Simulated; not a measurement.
# Ni2Ag2O4, r2SCAN50: a self-consistent calculation at fixed positions

Program: an electronic-structure code (development build), plane waves with its own PAW datasets. The cell is strained, with displaced atoms. It was generated, and needn't be a real material.

## Input

Lengths are in Å, energies in eV and positions fractional. Keys for the starting density, mixing and convergence are left out.

```yaml
crystal:
  lattice:
    - [4.363301, 2.455752, 0.037864]
    - [-1.461733, 2.468395, -0.028843]
    - [1.523924, 0.789318, 6.214078]
  atoms:
    - { symbol: Ni, position: [0.990375, 0.53893, 0.487942] }
    - { symbol: Ni, position: [0.497387, 0.971107, 0.496282] }
    - { symbol: Ag, position: [0.027795, 0.053949, 0.957828] }
    - { symbol: Ag, position: [0.505077, 0.511192, 0.998032] }
    - { symbol: O, position: [0.406114, 0.524255, 0.342796] }
    - { symbol: O, position: [0.861284, 0.012896, 0.350789] }
    - { symbol: O, position: [0.121706, 0.993777, 0.642336] }
    - { symbol: O, position: [0.607647, 0.550586, 0.675356] }
kpoints:
  mp_grid: { grid: [3, 4, 2], shift: [0, 0, 0] }
magnetization:
  spin_polarized: false
scf:
  occupations: { method: fermi_dirac }
hamiltonian:
  pseudopotentials: { kind: paw }
  xc: r2scan50
basis:
  ecutwfc: 500
```

## Result

The hybrid ran on the mesh above. Its free energy and density were then corrected to a 4×6×3 mesh, by adding the change that an r2SCAN run showed between the two meshes.

- Free energy: -29149.5141 eV per cell, -3643.6893 eV per atom (its zero depends on the PAW datasets)
- Valence electrons: 98
- k-points at the start of the run: 14
- Spin: not polarised

Electrons near each atom are the smooth valence density's integral over a sphere (radii in Å: Ni 1.38, Ag 1.40, O 0.95). The spheres may overlap, only waves up to 11 Å⁻¹ are summed, and the values aren't ionic charges.

| Atom | Electrons |
|---|---|
| Ni 1 | 18.60 |
| Ni 2 | 18.97 |
| Ag 3 | 18.20 |
| Ag 4 | 18.22 |
| O 5 | 5.78 |
| O 6 | 5.80 |
| O 7 | 5.85 |
| O 8 | 5.74 |

Long-wave Fourier components of the smooth valence density, as its integral over the cell times exp(-iG·r), in electrons:

| h k l | d, Å | Re | Im |
|---|---|---|---|
| 0 0 1 | 6.200 | -12.2 | 3.22 |
| 1 0 0 | 4.816 | -1.35 | -0.77 |
| 1 0 1 | 4.435 | 0.52 | 0.42 |
| 1 0 -1 | 3.382 | -2.39 | -5.26 |
| 0 0 2 | 3.100 | 44.2 | 10.0 |
| 1 0 2 | 3.007 | -0.61 | 4.43 |
| 0 1 0 | 2.868 | -0.49 | 4.25 |
| 0 1 -1 | 2.622 | -2.21 | -12.1 |
| 0 1 1 | 2.584 | -1.59 | -5.79 |
| 2 0 1 | 2.485 | 9.15 | -4.43 |
| 1 -1 0 | 2.481 | 9.29 | 2.13 |
| 1 1 0 | 2.447 | 7.30 | -7.80 |
| 1 -1 1 | 2.440 | 45.2 | 7.99 |
| 2 0 0 | 2.408 | 45.7 | -2.67 |

This state isn't known to be the ground state.
